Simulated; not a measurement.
# C2Se2Te, r2SCAN: a self-consistent calculation at fixed positions

Program: an electronic-structure code (development build), plane waves with its own PAW datasets. The cell is a known structure type with other elements put in, at an estimated volume. It was generated, and needn't be a real material.

## Input

Lengths are in Å, energies in eV and positions fractional. Keys for the starting density, mixing and convergence are left out.

```yaml
crystal:
  lattice:
    - [3.630013, 0.0, 0.0]
    - [-1.815007, 3.143689, 0.0]
    - [-1.815007, 1.047896, 8.428373]
  atoms:
    - { symbol: C, position: [0.39806, 0.60194, 0.19418] }
    - { symbol: C, position: [0.60194, 0.39806, 0.80582] }
    - { symbol: Se, position: [0.2116, 0.7884, 0.6348] }
    - { symbol: Se, position: [0.7884, 0.2116, 0.3652] }
    - { symbol: Te, position: [0.0, 0.0, 0.0] }
kpoints:
  mp_grid: { grid: [6, 6, 2], shift: [0.5, 0.5, 0.5] }
magnetization:
  spin_polarized: false
scf:
  occupations: { method: fermi_dirac }
  lower_state_search: "off"
hamiltonian:
  pseudopotentials: { kind: paw }
  xc: r2scan
basis:
  ecutwfc: 500
```

## Result

- Free energy: -18444.6378 eV per cell, -3688.9276 eV per atom (its zero depends on the PAW datasets)
- Energy extrapolated to zero smearing: -18444.5785 eV per cell
- Valence electrons: 56
- k-points at the start of the run: 21
- Spin: not polarised

Electrons near each atom are the smooth valence density's integral over a sphere (radii in Å: C 1.06, Se 1.40, Te 1.40). The spheres may overlap, only waves up to 11 Å⁻¹ are summed, and the values aren't ionic charges.

| Atom | Electrons |
|---|---|
| C 1 | 3.15 |
| C 2 | 3.15 |
| Se 3 | 14.66 |
| Se 4 | 14.66 |
| Te 5 | 13.87 |

Long-wave Fourier components of the smooth valence density, as its integral over the cell times exp(-iG·r), in electrons:

| h k l | d, Å | Re | Im |
|---|---|---|---|
| 0 0 1 | 8.428 | -2.74 | 0.00 |
| 0 0 2 | 4.214 | 4.10 | 0.00 |
| 0 1 0 | 3.120 | 11.2 | 0.00 |
| 1 -1 -1 | 3.120 | 11.2 | 0.00 |
| 1 0 0 | 3.120 | 11.2 | 0.00 |
| 0 1 1 | 3.051 | -8.58 | 0.00 |
| 1 0 -1 | 3.051 | -8.58 | 0.00 |
| 1 -1 0 | 3.051 | -8.57 | 0.00 |
| 0 1 -1 | 2.815 | 17.1 | 0.00 |
| 1 0 1 | 2.815 | 17.1 | 0.00 |
| 1 -1 -2 | 2.815 | 17.1 | 0.00 |
| 0 0 3 | 2.809 | 22.3 | 0.00 |
| 0 1 2 | 2.670 | 30.7 | 0.00 |
| 1 -1 1 | 2.670 | 30.7 | 0.00 |

This state isn't known to be the ground state.
